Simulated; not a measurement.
# S4Br4Ta2, r2SCAN: a self-consistent calculation at fixed positions

Program: an electronic-structure code (development build), plane waves with its own PAW datasets. The cell is a known structure type with other elements put in, then strained and with its atoms displaced. It was generated, and needn't be a real material.

## Input

Lengths are in Å, energies in eV and positions fractional. Keys for the starting density, mixing and convergence are left out.

```yaml
crystal:
  lattice:
    - [-0.812435, -0.070699, 6.5387]
    - [-0.341985, -5.543981, 3.339924]
    - [5.99823, -0.108194, 3.225944]
  atoms:
    - { symbol: S, position: [0.858844, 0.00747, 0.326412] }
    - { symbol: S, position: [0.145161, 0.997149, 0.67165] }
    - { symbol: Br, position: [0.424686, 0.5824, 0.243772] }
    - { symbol: Br, position: [0.978467, 0.589008, 0.771111] }
    - { symbol: Br, position: [0.561023, 0.426512, 0.765389] }
    - { symbol: Br, position: [0.011711, 0.420581, 0.226468] }
    - { symbol: Ta, position: [0.119112, 0.742051, 0.999427] }
    - { symbol: Ta, position: [0.864279, 0.26155, 0.008472] }
    - { symbol: S, position: [0.65692, 0.997493, 0.151202] }
    - { symbol: S, position: [0.346892, 0.995417, 0.847616] }
kpoints:
  mp_grid: { grid: [4, 3, 3], shift: [0.0, 0.5, 0.0] }
magnetization:
  spin_polarized: false
scf:
  occupations: { method: gaussian, width: 0.067 }
  lower_state_search: "off"
hamiltonian:
  pseudopotentials: { kind: paw }
  xc: r2scan
basis:
  ecutwfc: 500
```

## Result

- Free energy: -34691.9841 eV per cell, -3469.1984 eV per atom (its zero depends on the PAW datasets)
- Energy extrapolated to zero smearing: -34691.9841 eV per cell
- Valence electrons: 78
- k-points at the start of the run: 19
- Spin: not polarised

Electrons near each atom are the smooth valence density's integral over a sphere (radii in Å: S 1.32, Br 1.40, Ta 1.40). The spheres may overlap, only waves up to 11 Å⁻¹ are summed, and the values aren't ionic charges.

| Atom | Electrons |
|---|---|
| S 1 | 5.47 |
| S 2 | 5.45 |
| Br 3 | 6.19 |
| Br 4 | 6.22 |
| Br 5 | 6.20 |
| Br 6 | 6.24 |
| Ta 7 | 11.27 |
| Ta 8 | 11.23 |
| S 9 | 5.44 |
| S 10 | 5.42 |

Long-wave Fourier components of the smooth valence density, as its integral over the cell times exp(-iG·r), in electrons:

| h k l | d, Å | Re | Im |
|---|---|---|---|
| 0 0 1 | 6.349 | 25.1 | -0.53 |
| 0 1 0 | 5.506 | -1.44 | 0.63 |
| 1 1 0 | 5.391 | 15.4 | 0.52 |
| 1 0 0 | 5.340 | 15.5 | 0.60 |
| 1 1 1 | 5.002 | 13.9 | 0.13 |
| 1 0 1 | 4.873 | 16.1 | 0.27 |
| 0 1 1 | 4.214 | -2.65 | 0.12 |
| 0 1 -1 | 4.107 | -0.57 | 0.01 |
| 1 0 -1 | 3.588 | 2.07 | 1.27 |
| 1 1 -1 | 3.569 | 1.06 | 0.92 |
| 2 1 1 | 3.266 | 8.52 | 0.60 |
| 1 1 2 | 3.242 | 7.43 | 0.43 |
| 1 0 2 | 3.182 | 9.45 | -0.39 |
| 0 0 2 | 3.174 | -3.50 | -0.49 |

This state isn't known to be the ground state.
